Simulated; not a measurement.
# Pt4In4Ho4, PBE: a self-consistent calculation at fixed positions

Program: an electronic-structure code (development build), plane waves with its own PAW datasets. The cell is a known structure type with other elements put in, then strained and with its atoms displaced. It was generated, and needn't be a real material.

## Input

Lengths are in Å, energies in eV and positions fractional. Keys for the starting density, mixing and convergence are left out.

```yaml
crystal:
  lattice:
    - [7.716813, 0.011602, -0.181479]
    - [0.006967, 4.394024, -0.017111]
    - [-0.208302, -0.032704, 8.463188]
  atoms:
    - { symbol: Pt, position: [0.270907, 0.25335, 0.374848] }
    - { symbol: Pt, position: [0.226635, 0.757901, 0.875785] }
    - { symbol: Pt, position: [0.753579, 0.228878, 0.132781] }
    - { symbol: Pt, position: [0.739826, 0.768756, 0.622954] }
    - { symbol: In, position: [0.142921, 0.239684, 0.075661] }
    - { symbol: In, position: [0.33167, 0.717969, 0.545152] }
    - { symbol: In, position: [0.64284, 0.273201, 0.402906] }
    - { symbol: In, position: [0.860635, 0.716998, 0.927465] }
    - { symbol: Ho, position: [0.038299, 0.255548, 0.684027] }
    - { symbol: Ho, position: [0.489835, 0.760872, 0.186837] }
    - { symbol: Ho, position: [0.525984, 0.277341, 0.819902] }
    - { symbol: Ho, position: [0.960697, 0.780949, 0.308767] }
kpoints:
  mp_grid: { grid: [3, 4, 2], shift: [0.5, 0.0, 0.0] }
magnetization:
  spin_polarized: false
scf:
  occupations: { method: fermi_dirac }
  lower_state_search: "off"
hamiltonian:
  pseudopotentials: { kind: paw }
  xc: pbe
basis:
  ecutwfc: 420
```

## Result

- Free energy: -117761.2056 eV per cell, -9813.4338 eV per atom (its zero depends on the PAW datasets)
- Energy extrapolated to zero smearing: -117759.7663 eV per cell
- Valence electrons: 208
- k-points at the start of the run: 14
- Spin: not polarised

Electrons near each atom are the smooth valence density's integral over a sphere (radii in Å: Pt 1.40, In 1.40, Ho 1.40). The spheres may overlap, only waves up to 11 Å⁻¹ are summed, and the values aren't ionic charges.

| Atom | Electrons |
|---|---|
| Pt 1 | 17.04 |
| Pt 2 | 16.92 |
| Pt 3 | 17.06 |
| Pt 4 | 16.89 |
| In 5 | 11.53 |
| In 6 | 11.58 |
| In 7 | 11.64 |
| In 8 | 11.53 |
| Ho 9 | 18.88 |
| Ho 10 | 18.93 |
| Ho 11 | 18.84 |
| Ho 12 | 18.91 |

Long-wave Fourier components of the smooth valence density, as its integral over the cell times exp(-iG·r), in electrons:

| h k l | d, Å | Re | Im |
|---|---|---|---|
| 0 0 1 | 8.456 | 0.34 | -5.19 |
| 1 0 0 | 7.710 | 0.47 | 1.09 |
| 1 0 -1 | 5.839 | -5.85 | -2.42 |
| 1 0 1 | 5.566 | 3.92 | 6.95 |
| 0 1 0 | 4.394 | 0.12 | -0.32 |
| 0 0 2 | 4.228 | -23.2 | 3.58 |
| 0 1 -1 | 3.911 | -2.97 | 6.72 |
| 0 1 1 | 3.887 | 4.65 | -7.69 |
| 2 0 0 | 3.855 | -4.08 | -5.37 |
| 1 1 0 | 3.822 | 1.73 | 5.07 |
| 1 -1 0 | 3.813 | 8.08 | -1.18 |
| 1 0 -2 | 3.785 | -21.5 | -2.45 |
| 1 0 2 | 3.634 | 21.7 | -9.99 |
| 2 0 -1 | 3.573 | -6.03 | -4.25 |

This state isn't known to be the ground state.
